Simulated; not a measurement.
# AgH8C2, r2SCANh: a self-consistent calculation at fixed positions

Program: an electronic-structure code (development build), plane waves with its own PAW datasets. The system is an isolated atom, molecule or cluster in a periodic box.

## Input

Lengths are in Å, energies in eV and positions fractional. Keys for the starting density, mixing and convergence are left out.

```yaml
crystal:
  lattice:
    - [14.215222, 0.0, 0.0]
    - [0.0, 15.179354, 0.0]
    - [0.0, 0.0, 14.374715]
  atoms:
    - { symbol: Ag, position: [0.444096782, 0.527253251, 0.51960457] }
    - { symbol: H, position: [0.384315252, 0.602608302, 0.453662118] }
    - { symbol: H, position: [0.388402642, 0.504448583, 0.619948862] }
    - { symbol: C, position: [0.575503358, 0.578353373, 0.546525074] }
    - { symbol: H, position: [0.60979658, 0.591872483, 0.48715518] }
    - { symbol: H, position: [0.565116317, 0.640094913, 0.588478653] }
    - { symbol: H, position: [0.615684748, 0.533092695, 0.591263799] }
    - { symbol: C, position: [0.463669735, 0.415705911, 0.449134452] }
    - { symbol: H, position: [0.433393705, 0.420861755, 0.380051138] }
    - { symbol: H, position: [0.535661807, 0.402671032, 0.436437358] }
    - { symbol: H, position: [0.433600843, 0.359905087, 0.485762699] }
kpoints:
  mp_grid: { grid: [1, 1, 1], shift: [0, 0, 0] }
magnetization:
  spin_polarized: false
scf:
  occupations: { method: fermi_dirac }
hamiltonian:
  pseudopotentials: { kind: paw }
  xc: r2scanh
total_charge: -1
basis:
  ecutwfc: 500
```

## Result

- Free energy: -8230.6677 eV per cell, -748.2425 eV per atom (its zero depends on the PAW datasets)
- Valence electrons: 36
- k-points at the start of the run: 1
- Spin: not polarised

Electrons near each atom are the smooth valence density's integral over a sphere (radii in Å: Ag 1.40, H 0.66, C 1.06). The spheres may overlap, only waves up to 11 Å⁻¹ are summed, and the values aren't ionic charges.

| Atom | Electrons |
|---|---|
| Ag 1 | 18.53 |
| H 2 | 0.63 |
| H 3 | 0.64 |
| C 4 | 4.44 |
| H 5 | 1.00 |
| H 6 | 0.84 |
| H 7 | 0.87 |
| C 8 | 4.47 |
| H 9 | 0.88 |
| H 10 | 0.93 |
| H 11 | 0.89 |

Long-wave Fourier components of the smooth valence density, as its integral over the cell times exp(-iG·r), in electrons:

| h k l | d, Å | Re | Im |
|---|---|---|---|
| 0 1 0 | 15.179 | -32.4 | 3.61 |
| 0 0 1 | 14.375 | -33.6 | 2.54 |
| 1 0 0 | 14.215 | -32.0 | -6.11 |
| 0 1 1 | 10.437 | 27.9 | -6.09 |
| 0 1 -1 | 10.437 | 32.7 | -0.92 |
| 1 1 0 | 10.376 | 28.1 | 3.09 |
| 1 -1 0 | 10.376 | 29.7 | 8.71 |
| 1 0 1 | 10.108 | 29.6 | 3.73 |
| 1 0 -1 | 10.108 | 30.4 | 7.76 |
| 1 1 1 | 8.413 | -24.1 | -0.93 |
| 1 1 -1 | 8.413 | -28.8 | -4.62 |
| 1 -1 1 | 8.413 | -29.8 | -6.01 |
| 1 -1 -1 | 8.413 | -25.7 | -10.6 |
| 0 2 0 | 7.590 | 23.7 | -6.58 |

This state isn't known to be the ground state.
